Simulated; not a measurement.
# Mg2Mo2N4, r2SCAN with spin-orbit coupling: a self-consistent calculation at fixed positions

Program: an electronic-structure code (development build), plane waves with its own PAW datasets. The cell matches entry 7208132 of the Crystallography Open Database, at 0.996 times its volume per atom.

## Input

Lengths are in Å, energies in eV and positions fractional. Keys for the starting density, mixing and convergence are left out.

```yaml
crystal:
  lattice:
    - [2.907016, 0.0, 0.0]
    - [-1.453503, 2.517554, 0.0]
    - [0.0, 0.0, 10.536539]
  atoms:
    - { symbol: Mg, position: [0.0, 0.0, 0.0] }
    - { symbol: Mg, position: [0.0, 0.0, 0.5] }
    - { symbol: Mo, position: [0.33333, 0.66667, 0.75], spin: 2, spin_axis: [0.0, 0.0, 1.0] }
    - { symbol: Mo, position: [0.66666, 0.33333, 0.25], spin: 2, spin_axis: [0.0, 0.0, 1.0] }
    - { symbol: "N", position: [0.33333, 0.66667, 0.1384] }
    - { symbol: "N", position: [0.66666, 0.33333, 0.6384] }
    - { symbol: "N", position: [0.33333, 0.66667, 0.3616] }
    - { symbol: "N", position: [0.66667, 0.33334, 0.8616] }
kpoints:
  mp_grid: { grid: [7, 7, 2], shift: [0.0, 0.0, 0.0] }
magnetization:
  noncollinear: true
  spin_orbit: true
scf:
  occupations: { method: fermi_dirac }
hamiltonian:
  pseudopotentials: { kind: paw_fr }
  xc: r2scan
basis:
  ecutwfc: 500
```

## Result

- Free energy: -15323.2231 eV per cell, -1915.4029 eV per atom (its zero depends on the PAW datasets)
- Energy extrapolated to zero smearing: -15323.2195 eV per cell
- Valence electrons: 68
- k-points at the start of the run: 16
- Spin: spinor wavefunctions, with every site's spin moment under 0.01 μB

Electrons near each atom are the smooth valence density's integral over a sphere (radii in Å: Mg 1.40, Mo 1.40, N 1.02). The spheres may overlap, only waves up to 11 Å⁻¹ are summed, and the values aren't ionic charges.

| Atom | Electrons |
|---|---|
| Mg 1 | 9.48 |
| Mg 2 | 9.48 |
| Mo 3 | 13.56 |
| Mo 4 | 13.56 |
| N 5 | 5.16 |
| N 6 | 5.16 |
| N 7 | 5.16 |
| N 8 | 5.16 |

Long-wave Fourier components of the smooth valence density, as its integral over the cell times exp(-iG·r), in electrons:

| h k l | d, Å | Re | Im |
|---|---|---|---|
| 0 0 2 | 5.268 | -8.16 | 0.00 |
| 0 0 4 | 2.634 | 14.9 | 0.00 |
| 0 1 0 | 2.518 | 0.94 | 0.00 |
| 1 0 0 | 2.518 | 0.94 | 0.00 |
| 1 -1 0 | 2.518 | 0.94 | 0.00 |
| 0 1 1 | 2.449 | -2.90 | 0.00 |
| 0 1 -1 | 2.449 | 2.90 | 0.00 |
| 1 0 1 | 2.449 | 2.90 | 0.00 |
| 1 0 -1 | 2.449 | -2.90 | 0.00 |
| 1 -1 1 | 2.449 | -2.90 | 0.00 |
| 1 -1 -1 | 2.449 | 2.90 | 0.00 |
| 0 1 2 | 2.272 | 18.6 | 0.00 |
| 0 1 -2 | 2.272 | 18.6 | 0.00 |
| 1 0 2 | 2.272 | 18.6 | 0.00 |

This state isn't known to be the ground state.
